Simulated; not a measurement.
# Ag4Hg2S4, r2SCAN: a self-consistent calculation at fixed positions

Program: an electronic-structure code (development build), plane waves with its own PAW datasets. The cell is a slab in vacuum. It was generated, and needn't be a real material.

## Input

Lengths are in Å, energies in eV and positions fractional. Keys for the starting density, mixing and convergence are left out.

```yaml
crystal:
  lattice:
    - [6.56474, 0.0, 0.0]
    - [0.086596, -8.215648, 0.0]
    - [0.0, 0.0, 20.15769269]
  atoms:
    - { symbol: Ag, position: [0.388267, 0.154786, 0.42167525] }
    - { symbol: Ag, position: [0.957801, 0.655234, 0.57609944] }
    - { symbol: Ag, position: [0.455347, 0.85857, 0.57832476] }
    - { symbol: Ag, position: [0.890618, 0.351173, 0.42454219] }
    - { symbol: Hg, position: [0.931995, 0.00576, 0.50134446] }
    - { symbol: Hg, position: [0.416064, 0.506397, 0.49805693] }
    - { symbol: S, position: [0.126751, 0.380137, 0.54116275] }
    - { symbol: S, position: [0.220708, 0.87027, 0.45755176] }
    - { symbol: S, position: [0.718967, 0.635711, 0.4574761] }
    - { symbol: S, position: [0.629821, 0.138523, 0.54324564] }
kpoints:
  mp_grid: { grid: [3, 3, 1], shift: [0.5, 0.5, 0.0] }
magnetization:
  spin_polarized: false
scf:
  occupations: { method: fermi_dirac }
  lower_state_search: "off"
hamiltonian:
  pseudopotentials: { kind: paw }
  xc: r2scan
efield:
  axis: 3
  dipole_correction: true
basis:
  ecutwfc: 500
```

## Result

- Free energy: -61690.4607 eV per cell, -6169.0461 eV per atom (its zero depends on the PAW datasets)
- Energy extrapolated to zero smearing: -61690.4511 eV per cell
- Valence electrons: 140
- k-points at the start of the run: 5
- Spin: not polarised

Electrons near each atom are the smooth valence density's integral over a sphere (radii in Å: Ag 1.40, Hg 1.40, S 1.32). The spheres may overlap, only waves up to 11 Å⁻¹ are summed, and the values aren't ionic charges.

| Atom | Electrons |
|---|---|
| Ag 1 | 17.79 |
| Ag 2 | 17.82 |
| Ag 3 | 17.79 |
| Ag 4 | 17.81 |
| Hg 5 | 18.63 |
| Hg 6 | 18.64 |
| S 7 | 5.24 |
| S 8 | 5.20 |
| S 9 | 5.18 |
| S 10 | 5.17 |

Long-wave Fourier components of the smooth valence density, as its integral over the cell times exp(-iG·r), in electrons:

| h k l | d, Å | Re | Im |
|---|---|---|---|
| 0 0 1 | 20.158 | -129 | -0.03 |
| 0 0 2 | 10.079 | 98.9 | 0.09 |
| 0 1 0 | 8.216 | 0.38 | -0.23 |
| 0 1 1 | 7.608 | -22.2 | 1.25 |
| 0 1 -1 | 7.608 | 21.9 | -0.85 |
| 0 0 3 | 6.719 | -58.7 | -0.21 |
| 1 0 0 | 6.564 | 1.06 | -1.95 |
| 0 1 2 | 6.368 | 37.2 | -2.02 |
| 0 1 -2 | 6.368 | -38.0 | 1.75 |
| 1 0 1 | 6.242 | -1.57 | 2.04 |
| 1 0 -1 | 6.242 | -0.93 | 1.50 |
| 1 0 2 | 5.501 | 2.24 | -1.87 |
| 1 0 -2 | 5.501 | 1.17 | -0.80 |
| 0 1 3 | 5.201 | -41.4 | 2.39 |

This state isn't known to be the ground state.
